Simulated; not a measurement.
# Ca2Bi4Te4, r2SCAN: a self-consistent calculation at fixed positions

Program: an electronic-structure code (development build), plane waves with its own PAW datasets. The cell is a known structure type with other elements put in, then strained and with its atoms displaced. It was generated, and needn't be a real material.

## Input

Lengths are in Å, energies in eV and positions fractional. Keys for the starting density, mixing and convergence are left out.

```yaml
crystal:
  lattice:
    - [2.342989, 3.932751, -0.056518]
    - [-2.293794, 3.904349, 0.015638]
    - [-0.312306, -0.102154, 19.862892]
  atoms:
    - { symbol: Ca, position: [0.016884, 0.909612, 0.523054] }
    - { symbol: Ca, position: [0.005508, 0.035644, 0.011362] }
    - { symbol: Bi, position: [0.625898, 0.681445, 0.314029] }
    - { symbol: Bi, position: [0.407106, 0.341481, 0.818086] }
    - { symbol: Bi, position: [0.781787, 0.591752, 0.167201] }
    - { symbol: Bi, position: [0.230775, 0.362664, 0.671281] }
    - { symbol: Te, position: [0.411208, 0.313875, 0.39249] }
    - { symbol: Te, position: [0.670284, 0.767536, 0.898121] }
    - { symbol: Te, position: [0.304531, 0.346986, 0.095284] }
    - { symbol: Te, position: [0.713811, 0.676634, 0.610632] }
kpoints:
  mp_grid: { grid: [5, 5, 1], shift: [0.5, 0.0, 0.0] }
magnetization:
  spin_polarized: false
scf:
  occupations: { method: fermi_dirac }
  lower_state_search: "off"
hamiltonian:
  pseudopotentials: { kind: paw }
  xc: r2scan
basis:
  ecutwfc: 500
```

## Result

- Free energy: -81266.0029 eV per cell, -8126.6003 eV per atom (its zero depends on the PAW datasets)
- Energy extrapolated to zero smearing: -81265.8825 eV per cell
- Valence electrons: 144
- k-points at the start of the run: 13
- Spin: not polarised

Electrons near each atom are the smooth valence density's integral over a sphere (radii in Å: Ca 1.40, Bi 1.40, Te 1.40). The spheres may overlap, only waves up to 11 Å⁻¹ are summed, and the values aren't ionic charges.

| Atom | Electrons |
|---|---|
| Ca 1 | 8.39 |
| Ca 2 | 8.37 |
| Bi 3 | 12.80 |
| Bi 4 | 12.80 |
| Bi 5 | 12.91 |
| Bi 6 | 13.10 |
| Te 7 | 14.13 |
| Te 8 | 14.16 |
| Te 9 | 14.32 |
| Te 10 | 14.47 |

Long-wave Fourier components of the smooth valence density, as its integral over the cell times exp(-iG·r), in electrons:

| h k l | d, Å | Re | Im |
|---|---|---|---|
| 0 0 1 | 19.855 | 2.02 | 1.51 |
| 0 0 2 | 9.927 | 0.11 | -6.74 |
| 0 0 3 | 6.618 | 5.43 | 0.80 |
| 0 0 4 | 4.964 | -42.5 | -9.29 |
| 1 0 0 | 4.011 | -20.5 | 4.93 |
| 0 0 5 | 3.971 | -1.13 | -1.81 |
| 0 1 0 | 3.968 | -27.4 | 2.40 |
| 1 0 -1 | 3.956 | -4.10 | -1.73 |
| 1 1 0 | 3.918 | -34.3 | 9.38 |
| 0 1 1 | 3.908 | 3.83 | 0.71 |
| 1 0 1 | 3.907 | 7.61 | 2.19 |
| 0 1 -1 | 3.875 | 0.75 | -8.70 |
| 1 1 -1 | 3.851 | 6.12 | 2.62 |
| 1 1 1 | 3.837 | -13.0 | -6.85 |

This state isn't known to be the ground state.
